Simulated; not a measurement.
# CaHo2OsO5, PBE: a self-consistent calculation at fixed positions

Program: an electronic-structure code (development build), plane waves with its own PAW datasets. The cell is a crystal's, with a point defect. It was generated, and needn't be a real material.

## Input

Lengths are in Å, energies in eV and positions fractional. Keys for the starting density, mixing and convergence are left out.

```yaml
crystal:
  lattice:
    - [0.061925, 5.701787, -0.059118]
    - [3.742062, 0.040484, -0.018051]
    - [1.929193, 2.929375, -5.60263]
  atoms:
    - { symbol: Ca, position: [0.99243, 0.98625, 0.996193] }
    - { symbol: Ho, position: [0.673648, 0.188134, 0.613944] }
    - { symbol: Ho, position: [0.279895, 0.75478, 0.427599] }
    - { symbol: Os, position: [0.510533, 0.518584, 0.987338] }
    - { symbol: O, position: [0.10273, 0.364617, 0.318287] }
    - { symbol: O, position: [0.552221, 0.344767, 0.311623] }
    - { symbol: O, position: [0.884028, 0.677957, 0.699276] }
    - { symbol: O, position: [0.397829, 0.67639, 0.72092] }
    - { symbol: O, position: [0.521156, 0.975444, 0.007294] }
kpoints:
  mp_grid: { grid: [4, 5, 3], shift: [0.5, 0.5, 0.0] }
magnetization:
  spin_polarized: false
scf:
  occupations: { method: fermi_dirac }
  lower_state_search: "off"
hamiltonian:
  pseudopotentials: { kind: paw }
  xc: pbe
total_charge: 1
basis:
  ecutwfc: 420
```

## Result

- Free energy: -38693.0422 eV per cell, -4299.2269 eV per atom (its zero depends on the PAW datasets)
- Energy extrapolated to zero smearing: -38692.3804 eV per cell
- Valence electrons: 97
- k-points at the start of the run: 30
- Spin: not polarised

Electrons near each atom are the smooth valence density's integral over a sphere (radii in Å: Ca 1.40, Ho 1.40, Os 1.40, O 0.95). The spheres may overlap, only waves up to 11 Å⁻¹ are summed, and the values aren't ionic charges.

| Atom | Electrons |
|---|---|
| Ca 1 | 8.23 |
| Ho 2 | 19.23 |
| Ho 3 | 19.21 |
| Os 4 | 15.57 |
| O 5 | 5.61 |
| O 6 | 5.65 |
| O 7 | 5.70 |
| O 8 | 5.69 |
| O 9 | 5.96 |

Long-wave Fourier components of the smooth valence density, as its integral over the cell times exp(-iG·r), in electrons:

| h k l | d, Å | Re | Im |
|---|---|---|---|
| 0 0 1 | 5.563 | -10.3 | 5.38 |
| 1 0 1 | 5.116 | -21.2 | 1.75 |
| 1 0 0 | 5.031 | -22.8 | -0.88 |
| 0 1 1 | 3.556 | -0.58 | 4.42 |
| 0 1 0 | 3.536 | -3.53 | 4.65 |
| 1 1 1 | 3.159 | -13.9 | -5.47 |
| 1 0 2 | 3.138 | 16.0 | -1.88 |
| 1 -1 0 | 3.097 | -15.8 | 2.68 |
| 1 0 -1 | 3.080 | 14.3 | 7.74 |
| 2 0 1 | 2.850 | 26.9 | 1.08 |
| 0 0 2 | 2.781 | 14.0 | 0.82 |
| 1 1 2 | 2.770 | 28.9 | 1.81 |
| 1 1 0 | 2.724 | 28.6 | 7.45 |
| 1 -1 1 | 2.710 | 30.8 | -1.43 |

This state isn't known to be the ground state.
